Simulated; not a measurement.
# Zn12Ge6La4, r2SCAN: a self-consistent calculation at fixed positions

Program: an electronic-structure code (development build), plane waves with its own PAW datasets. The cell is strained, with displaced atoms. It was generated, and needn't be a real material.

## Input

Lengths are in Å, energies in eV and positions fractional. Keys for the starting density, mixing and convergence are left out.

```yaml
crystal:
  lattice:
    - [7.969549, 0.001972, 0.001153]
    - [-3.983066, 6.904017, -0.002827]
    - [0.001241, -0.002798, 8.57437]
  atoms:
    - { symbol: Zn, position: [0.180683, 0.041548, 0.007822] }
    - { symbol: Zn, position: [0.1777, 0.005763, 0.470855] }
    - { symbol: Zn, position: [0.781711, 0.80839, 0.008382] }
    - { symbol: Zn, position: [0.822429, 0.825768, 0.51087] }
    - { symbol: Zn, position: [0.989858, 0.171707, 0.000562] }
    - { symbol: Zn, position: [0.98567, 0.178977, 0.503712] }
    - { symbol: Ge, position: [0.397896, 0.004558, 0.237487] }
    - { symbol: Ge, position: [0.3983, 0.024166, 0.74752] }
    - { symbol: Ge, position: [0.592996, 0.609285, 0.257659] }
    - { symbol: Ge, position: [0.645817, 0.64539, 0.750053] }
    - { symbol: Ge, position: [0.998417, 0.375704, 0.257192] }
    - { symbol: Ge, position: [0.021579, 0.377155, 0.746738] }
    - { symbol: La, position: [0.322436, 0.660857, 0.996916] }
    - { symbol: La, position: [0.328519, 0.646552, 0.48973] }
    - { symbol: La, position: [0.678354, 0.327256, 0.003283] }
    - { symbol: La, position: [0.660871, 0.346146, 0.499738] }
    - { symbol: Zn, position: [0.689555, 0.969835, 0.24825] }
    - { symbol: Zn, position: [0.68743, 0.998095, 0.73408] }
    - { symbol: Zn, position: [0.296016, 0.30068, 0.263997] }
    - { symbol: Zn, position: [0.294854, 0.2814, 0.77006] }
    - { symbol: Zn, position: [0.011972, 0.723275, 0.226003] }
    - { symbol: Zn, position: [0.996968, 0.711631, 0.74684] }
kpoints:
  mp_grid: { grid: [3, 3, 2], shift: [0.0, 0.0, 0.0] }
magnetization:
  spin_polarized: false
scf:
  occupations: { method: fermi_dirac, width: 0.1339 }
  lower_state_search: "off"
hamiltonian:
  pseudopotentials: { kind: paw }
  xc: r2scan
basis:
  ecutwfc: 500
```

## Result

- Free energy: -90792.9104 eV per cell, -4126.9505 eV per atom (its zero depends on the PAW datasets)
- Energy extrapolated to zero smearing: -90792.7702 eV per cell
- Valence electrons: 272
- k-points at the start of the run: 10
- Spin: not polarised

Electrons near each atom are the smooth valence density's integral over a sphere (radii in Å: Zn 1.40, Ge 1.40, La 1.40). The spheres may overlap, only waves up to 11 Å⁻¹ are summed, and the values aren't ionic charges.

| Atom | Electrons |
|---|---|
| Zn 1 | 11.31 |
| Zn 2 | 11.25 |
| Zn 3 | 11.32 |
| Zn 4 | 11.36 |
| Zn 5 | 11.40 |
| Zn 6 | 11.37 |
| Ge 7 | 13.02 |
| Ge 8 | 12.99 |
| Ge 9 | 13.09 |
| Ge 10 | 13.07 |
| Ge 11 | 12.98 |
| Ge 12 | 12.99 |
| La 13 | 8.13 |
| La 14 | 8.16 |
| La 15 | 8.13 |
| La 16 | 8.14 |
| Zn 17 | 11.19 |
| Zn 18 | 11.21 |
| Zn 19 | 11.24 |
| Zn 20 | 11.17 |
| Zn 21 | 11.03 |
| Zn 22 | 11.08 |

Long-wave Fourier components of the smooth valence density, as its integral over the cell times exp(-iG·r), in electrons:

| h k l | d, Å | Re | Im |
|---|---|---|---|
| 0 0 1 | 8.574 | 0.43 | -2.82 |
| 0 1 0 | 6.905 | 23.0 | -2.91 |
| 1 0 0 | 6.904 | 16.1 | 1.19 |
| 1 -1 0 | 6.901 | 26.0 | 6.84 |
| 0 1 -1 | 5.380 | -0.43 | -1.11 |
| 1 0 -1 | 5.378 | 3.65 | -3.81 |
| 1 -1 1 | 5.378 | 1.05 | -0.99 |
| 1 0 1 | 5.377 | -5.50 | 0.84 |
| 0 1 1 | 5.376 | 2.89 | -0.04 |
| 1 -1 -1 | 5.375 | -1.44 | -0.41 |
| 0 0 2 | 4.287 | -43.0 | -1.32 |
| 1 1 0 | 3.987 | -39.1 | -22.7 |
| 1 -2 0 | 3.985 | -23.3 | -27.0 |
| 2 -1 0 | 3.985 | -27.9 | 24.6 |

This state isn't known to be the ground state.
